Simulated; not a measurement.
# As4Tl6, HSE06: a self-consistent calculation at fixed positions

Program: an electronic-structure code (development build), plane waves with its own PAW datasets. The cell is a known structure type with other elements put in, then strained and with its atoms displaced. It was generated, and needn't be a real material.

## Input

Lengths are in Å, energies in eV and positions fractional. Keys for the starting density, mixing and convergence are left out.

```yaml
crystal:
  lattice:
    - [0.004358, 3.720037, -0.005206]
    - [7.091957, -1.852238, 0.19812]
    - [0.594361, 0.013716, -9.0699]
  atoms:
    - { symbol: As, position: [0.606309, 0.229327, 0.548504] }
    - { symbol: As, position: [0.39037, 0.777423, 0.434958] }
    - { symbol: As, position: [0.192543, 0.40893, 0.863022] }
    - { symbol: As, position: [0.808928, 0.609897, 0.139526] }
    - { symbol: Tl, position: [0.01764, 0.064462, 0.705295] }
    - { symbol: Tl, position: [0.968737, 0.933392, 0.290951] }
    - { symbol: Tl, position: [0.795807, 0.554135, 0.654606] }
    - { symbol: Tl, position: [0.231063, 0.447382, 0.343329] }
    - { symbol: Tl, position: [0.351474, 0.744165, 0.972453] }
    - { symbol: Tl, position: [0.626524, 0.236696, 0.048437] }
kpoints:
  mp_grid: { grid: [3, 2, 1], shift: [0, 0, 0] }
magnetization:
  spin_polarized: false
scf:
  occupations: { method: fermi_dirac }
hamiltonian:
  pseudopotentials: { kind: paw }
  xc: hse06
basis:
  ecutwfc: 420
```

## Result

The hybrid ran on the mesh above. Its free energy and density were then corrected to a 5×3×2 mesh, by adding the change that a PBE run showed between the two meshes.

- Free energy: -88109.2619 eV per cell, -8810.9262 eV per atom (its zero depends on the PAW datasets)
- Valence electrons: 138
- k-points at the start of the run: 4
- Spin: not polarised

Electrons near each atom are the smooth valence density's integral over a sphere (radii in Å: As 1.40, Tl 1.40). The spheres may overlap, only waves up to 11 Å⁻¹ are summed, and the values aren't ionic charges.

| Atom | Electrons |
|---|---|
| As 1 | 14.14 |
| As 2 | 14.21 |
| As 3 | 14.12 |
| As 4 | 14.23 |
| Tl 5 | 11.37 |
| Tl 6 | 11.47 |
| Tl 7 | 11.38 |
| Tl 8 | 11.39 |
| Tl 9 | 11.47 |
| Tl 10 | 11.31 |

Long-wave Fourier components of the smooth valence density, as its integral over the cell times exp(-iG·r), in electrons:

| h k l | d, Å | Re | Im |
|---|---|---|---|
| 0 0 1 | 9.083 | -4.79 | -3.21 |
| 0 1 0 | 7.092 | -18.1 | 1.51 |
| 0 1 1 | 5.695 | 7.37 | 0.38 |
| 0 1 -1 | 5.490 | -29.1 | 2.82 |
| 0 0 2 | 4.541 | 7.66 | -0.70 |
| 0 1 2 | 3.892 | -9.12 | -2.14 |
| 0 1 -2 | 3.760 | 5.95 | -0.03 |
| 1 0 0 | 3.600 | -0.57 | -0.54 |
| 1 -1 0 | 3.596 | -5.35 | 0.08 |
| 0 2 0 | 3.546 | -6.92 | -1.78 |
| 1 0 1 | 3.361 | 8.30 | 1.42 |
| 1 -1 -1 | 3.352 | 6.01 | 1.50 |
| 0 2 1 | 3.346 | 4.30 | 1.03 |
| 1 -1 1 | 3.336 | -2.42 | 0.68 |

This state isn't known to be the ground state.
